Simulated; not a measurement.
# K2HgO2, HSE06: a self-consistent calculation at fixed positions

Program: an electronic-structure code (development build), plane waves with its own PAW datasets. The cell is strained, with displaced atoms. It was generated, and needn't be a real material.

## Input

Lengths are in Å, energies in eV and positions fractional. Keys for the starting density, mixing and convergence are left out.

```yaml
crystal:
  lattice:
    - [-0.073985, 4.100527, -0.010963]
    - [3.989013, -0.073985, -0.017116]
    - [1.987755, 2.03264, -7.06756]
  atoms:
    - { symbol: K, position: [0.39399, 0.369569, 0.322752] }
    - { symbol: K, position: [0.634799, 0.630204, 0.675198] }
    - { symbol: Hg, position: [0.029593, 0.015412, 0.009539] }
    - { symbol: O, position: [0.196978, 0.127455, 0.717395] }
    - { symbol: O, position: [0.853794, 0.865991, 0.29706] }
kpoints:
  mp_grid: { grid: [3, 3, 2], shift: [0, 0, 0] }
magnetization:
  spin_polarized: false
scf:
  occupations: { method: fermi_dirac }
hamiltonian:
  pseudopotentials: { kind: paw }
  xc: hse06
basis:
  ecutwfc: 420
```

## Result

The hybrid ran on the mesh above. Its free energy and density were then corrected to a 5×5×3 mesh, by adding the change that a PBE run showed between the two meshes.

- Free energy: -18028.2129 eV per cell, -3605.6426 eV per atom (its zero depends on the PAW datasets)
- Valence electrons: 50
- k-points at the start of the run: 10
- Spin: not polarised

Electrons near each atom are the smooth valence density's integral over a sphere (radii in Å: K 1.40, Hg 1.40, O 0.95). The spheres may overlap, only waves up to 11 Å⁻¹ are summed, and the values aren't ionic charges.

| Atom | Electrons |
|---|---|
| K 1 | 7.85 |
| K 2 | 7.87 |
| Hg 3 | 18.72 |
| O 4 | 5.56 |
| O 5 | 5.58 |

Long-wave Fourier components of the smooth valence density, as the integral over the cell of the density times exp(-iG·r), in electrons:

| h k l | d, Å | Re | Im |
|---|---|---|---|
| 0 0 1 | 7.053 | 8.04 | -0.97 |
| 1 0 1 | 3.942 | 18.5 | -4.93 |
| 1 0 0 | 3.930 | 10.7 | -2.74 |
| 0 1 1 | 3.845 | 16.0 | -2.48 |
| 0 1 0 | 3.828 | 13.5 | -1.28 |
| 0 0 2 | 3.527 | -2.07 | -0.95 |
| 1 0 2 | 3.098 | 14.9 | -2.73 |
| 1 0 -1 | 3.081 | 13.4 | -1.53 |
| 0 1 2 | 3.054 | 13.9 | -1.97 |
| 0 1 -1 | 3.028 | 14.3 | -1.06 |
| 1 -1 0 | 2.912 | 30.3 | -3.50 |
| 1 1 1 | 2.807 | 28.0 | -6.24 |
| 1 -1 -1 | 2.693 | 3.73 | 0.56 |
| 1 -1 1 | 2.689 | 6.65 | -1.30 |

This state isn't known to be the ground state.
